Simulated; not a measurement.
# PIF2, r2SCAN: a self-consistent calculation at fixed positions

Program: an electronic-structure code (development build), plane waves with its own PAW datasets. The cell is a known structure type with other elements put in, at an estimated volume. It was generated, and needn't be a real material.

## Input

Lengths are in Å, energies in eV and positions fractional. Keys for the starting density, mixing and convergence are left out.

```yaml
crystal:
  lattice:
    - [1.935819, 3.352934, 0.0]
    - [-1.935819, 3.352934, 0.0]
    - [-1.935819, 1.117642, 6.54225]
  atoms:
    - { symbol: P, position: [0.5, 0.0, 0.5] }
    - { symbol: I, position: [0.0, 0.0, 0.0] }
    - { symbol: F, position: [0.2313, 0.5374, 0.6939] }
    - { symbol: F, position: [0.7687, 0.4626, 0.3061] }
kpoints:
  mp_grid: { grid: [5, 6, 3], shift: [0.0, 0.0, 0.0] }
magnetization:
  spin_polarized: false
scf:
  occupations: { method: fermi_dirac }
  lower_state_search: "off"
hamiltonian:
  pseudopotentials: { kind: paw }
  xc: r2scan
basis:
  ecutwfc: 500
```

## Result

- Free energy: -9900.3659 eV per cell, -2475.0915 eV per atom (its zero depends on the PAW datasets)
- Energy extrapolated to zero smearing: -9900.2846 eV per cell
- Valence electrons: 36
- k-points at the start of the run: 46
- Spin: not polarised

Electrons near each atom are the smooth valence density's integral over a sphere (radii in Å: P 1.39, I 1.40, F 0.96). The spheres may overlap, only waves up to 11 Å⁻¹ are summed, and the values aren't ionic charges.

| Atom | Electrons |
|---|---|
| P 1 | 3.36 |
| I 2 | 14.85 |
| F 3 | 6.55 |
| F 4 | 6.55 |

Long-wave Fourier components of the smooth valence density, as its integral over the cell times exp(-iG·r), in electrons:

| h k l | d, Å | Re | Im |
|---|---|---|---|
| 0 0 1 | 6.542 | 6.62 | 0.00 |
| 0 1 1 | 3.305 | 10.4 | 0.00 |
| 1 1 0 | 3.305 | 10.4 | 0.00 |
| 1 0 0 | 3.305 | 10.4 | 0.00 |
| 0 0 2 | 3.271 | 3.82 | 0.00 |
| 0 1 0 | 3.173 | 1.28 | 0.00 |
| 1 1 1 | 3.173 | 1.28 | 0.00 |
| 1 0 -1 | 3.173 | 1.28 | 0.00 |
| 0 1 2 | 2.768 | 19.8 | 0.00 |
| 1 0 1 | 2.768 | 19.8 | 0.00 |
| 1 1 -1 | 2.768 | 19.8 | 0.00 |
| 0 1 -1 | 2.550 | 13.1 | 0.00 |
| 1 0 -2 | 2.550 | 13.1 | 0.00 |
| 1 1 2 | 2.550 | 13.1 | 0.00 |

This state isn't known to be the ground state.
